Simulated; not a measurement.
# Sm2Ru5Si9, a composed functional: a self-consistent calculation at fixed positions

Program: an electronic-structure code (development build), plane waves with its own PAW datasets. The cell is a known structure type with other elements put in, at an estimated volume. It was generated, and needn't be a real material.

## Input

Lengths are in Å, energies in eV and positions fractional. Keys for the starting density, mixing and convergence are left out.

```yaml
crystal:
  lattice:
    - [0.0, 5.983307, 0.0]
    - [5.983307, 0.0, 0.0]
    - [2.991654, 2.991654, -6.562415]
  atoms:
    - { symbol: Sm, position: [0.5, 0.0, 0.0] }
    - { symbol: Sm, position: [0.0, 0.5, 0.0] }
    - { symbol: Ru, position: [0.1797, 0.1797, 0.6406] }
    - { symbol: Ru, position: [0.8203, 0.8203, 0.3594] }
    - { symbol: Ru, position: [0.75, 0.25, 0.5] }
    - { symbol: Ru, position: [0.25, 0.75, 0.5] }
    - { symbol: Ru, position: [0.5, 0.5, 0.0] }
    - { symbol: Si, position: [0.4404, 0.4404, 0.6999] }
    - { symbol: Si, position: [0.4404, 0.8597, 0.6999] }
    - { symbol: Si, position: [0.8597, 0.8597, 0.6999] }
    - { symbol: Si, position: [0.8597, 0.4404, 0.6999] }
    - { symbol: Si, position: [0.5596, 0.1403, 0.3001] }
    - { symbol: Si, position: [0.5596, 0.5596, 0.3001] }
    - { symbol: Si, position: [0.1403, 0.5596, 0.3001] }
    - { symbol: Si, position: [0.1403, 0.1403, 0.3001] }
    - { symbol: Si, position: [0.0, 0.0, 0.0] }
kpoints:
  mp_grid: { grid: [4, 4, 3], shift: [0.0, 0.0, 0.5] }
magnetization:
  spin_polarized: false
scf:
  occupations: { method: fermi_dirac }
  lower_state_search: standard
hamiltonian:
  pseudopotentials: { kind: paw }
  xc: { exchange: r2scan, correlation: pbesol }
basis:
  ecutwfc: 500
```

## Result

- Free energy: -51797.6660 eV per cell, -3237.3541 eV per atom (its zero depends on the PAW datasets)
- Energy extrapolated to zero smearing: -51797.4934 eV per cell
- Valence electrons: 148
- k-points at the start of the run: 17
- Spin: not polarised

Electrons near each atom are the smooth valence density's integral over a sphere (radii in Å: Sm 1.40, Ru 1.40, Si 1.40). The spheres may overlap, only waves up to 11 Å⁻¹ are summed, and the values aren't ionic charges.

| Atom | Electrons |
|---|---|
| Sm 1 | 14.00 |
| Sm 2 | 14.00 |
| Ru 3 | 15.46 |
| Ru 4 | 15.46 |
| Ru 5 | 15.61 |
| Ru 6 | 15.61 |
| Ru 7 | 15.35 |
| Si 8 | 3.75 |
| Si 9 | 3.75 |
| Si 10 | 3.75 |
| Si 11 | 3.75 |
| Si 12 | 3.75 |
| Si 13 | 3.75 |
| Si 14 | 3.75 |
| Si 15 | 3.75 |
| Si 16 | 3.56 |

Long-wave Fourier components of the smooth valence density, as its integral over the cell times exp(-iG·r), in electrons:

| h k l | d, Å | Re | Im |
|---|---|---|---|
| 0 0 1 | 6.562 | -9.34 | 0.00 |
| 0 1 0 | 5.444 | -2.47 | 0.00 |
| 0 1 1 | 5.444 | -2.47 | 0.00 |
| 1 0 0 | 5.444 | -2.47 | 0.00 |
| 1 0 1 | 5.444 | -2.47 | 0.00 |
| 1 1 1 | 4.231 | -7.35 | 0.00 |
| 1 -1 0 | 4.231 | -7.36 | 0.00 |
| 1 1 0 | 3.556 | 0.50 | 0.00 |
| 1 1 2 | 3.556 | 0.50 | 0.00 |
| 1 -1 1 | 3.556 | 0.50 | 0.00 |
| 1 -1 -1 | 3.556 | 0.50 | 0.00 |
| 0 1 2 | 3.532 | -28.0 | 0.00 |
| 0 1 -1 | 3.532 | -28.0 | 0.00 |
| 1 0 2 | 3.532 | -28.0 | 0.00 |

This state isn't known to be the ground state.
